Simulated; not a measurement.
# Cl2F8O4Si2, BLYP: a self-consistent calculation at fixed positions

Program: an electronic-structure code (development build), plane waves with its own PAW datasets. The cell is a known structure type with other elements put in, at an estimated volume. It was generated, and needn't be a real material.

## Input

Lengths are in Å, energies in eV and positions fractional. Keys for the starting density, mixing and convergence are left out.

```yaml
crystal:
  lattice:
    - [2.852638, 4.46648, 0.0]
    - [2.852638, -4.46648, 0.0]
    - [1.374773, 0.0, -9.769679]
  atoms:
    - { symbol: Cl, position: [0.92648, 0.07352, 0.75] }
    - { symbol: Cl, position: [0.07352, 0.92648, 0.25] }
    - { symbol: F, position: [0.3201, 0.2103, 0.9374] }
    - { symbol: F, position: [0.2103, 0.3201, 0.4374] }
    - { symbol: O, position: [0.7258, 0.1248, 0.6763] }
    - { symbol: O, position: [0.1248, 0.7258, 0.1763] }
    - { symbol: F, position: [0.5768, 0.6928, 0.9422] }
    - { symbol: F, position: [0.6928, 0.5768, 0.4422] }
    - { symbol: F, position: [0.5215, 0.3769, 0.131] }
    - { symbol: F, position: [0.3769, 0.5215, 0.631] }
    - { symbol: F, position: [0.8051, 0.4045, 0.932] }
    - { symbol: F, position: [0.4045, 0.8051, 0.432] }
    - { symbol: Si, position: [0.5559, 0.4209, 0.9848] }
    - { symbol: Si, position: [0.4209, 0.5559, 0.4848] }
    - { symbol: O, position: [0.0379, 0.8867, 0.701] }
    - { symbol: O, position: [0.8867, 0.0379, 0.201] }
kpoints:
  mp_grid: { grid: [4, 4, 2], shift: [0.5, 0.5, 0.0] }
magnetization:
  spin_polarized: false
scf:
  occupations: { method: gaussian, width: 0.0136 }
  lower_state_search: "off"
hamiltonian:
  pseudopotentials: { kind: paw }
  xc: blyp
basis:
  ecutwfc: 420
```

## Result

- Free energy: -12203.0394 eV per cell, -762.6900 eV per atom (its zero depends on the PAW datasets)
- Energy extrapolated to zero smearing: -12203.0392 eV per cell
- Valence electrons: 102
- k-points at the start of the run: 12
- Spin: not polarised

Electrons near each atom are the smooth valence density's integral over a sphere (radii in Å: Cl 1.28, F 0.96, O 0.95, Si 1.40). The spheres may overlap, only waves up to 11 Å⁻¹ are summed, and the values aren't ionic charges.

| Atom | Electrons |
|---|---|
| Cl 1 | 8.36 |
| Cl 2 | 8.36 |
| F 3 | 6.94 |
| F 4 | 6.94 |
| O 5 | 5.89 |
| O 6 | 5.89 |
| F 7 | 6.93 |
| F 8 | 6.93 |
| F 9 | 6.93 |
| F 10 | 6.93 |
| F 11 | 6.93 |
| F 12 | 6.93 |
| Si 13 | 12.92 |
| Si 14 | 12.92 |
| O 15 | 5.87 |
| O 16 | 5.87 |

Long-wave Fourier components of the smooth valence density, as its integral over the cell times exp(-iG·r), in electrons:

| h k l | d, Å | Re | Im |
|---|---|---|---|
| 0 0 2 | 4.885 | 4.93 | 0.50 |
| 0 1 0 | 4.775 | -5.67 | -0.78 |
| 1 0 0 | 4.775 | -5.67 | -0.78 |
| 0 1 1 | 4.504 | 7.05 | -7.33 |
| 1 0 1 | 4.504 | -7.05 | 7.33 |
| 1 -1 0 | 4.466 | 22.3 | 0.00 |
| 0 1 -1 | 4.104 | -6.71 | -9.91 |
| 1 0 -1 | 4.104 | 6.71 | 9.91 |
| 1 -1 1 | 4.062 | -8.30 | -15.3 |
| 1 -1 -1 | 4.062 | 8.30 | -15.3 |
| 0 1 2 | 3.635 | -25.9 | -7.64 |
| 1 0 2 | 3.635 | -25.9 | -7.64 |
| 1 -1 2 | 3.296 | 3.32 | 1.14 |
| 1 -1 -2 | 3.296 | 3.32 | -1.14 |

This state isn't known to be the ground state.
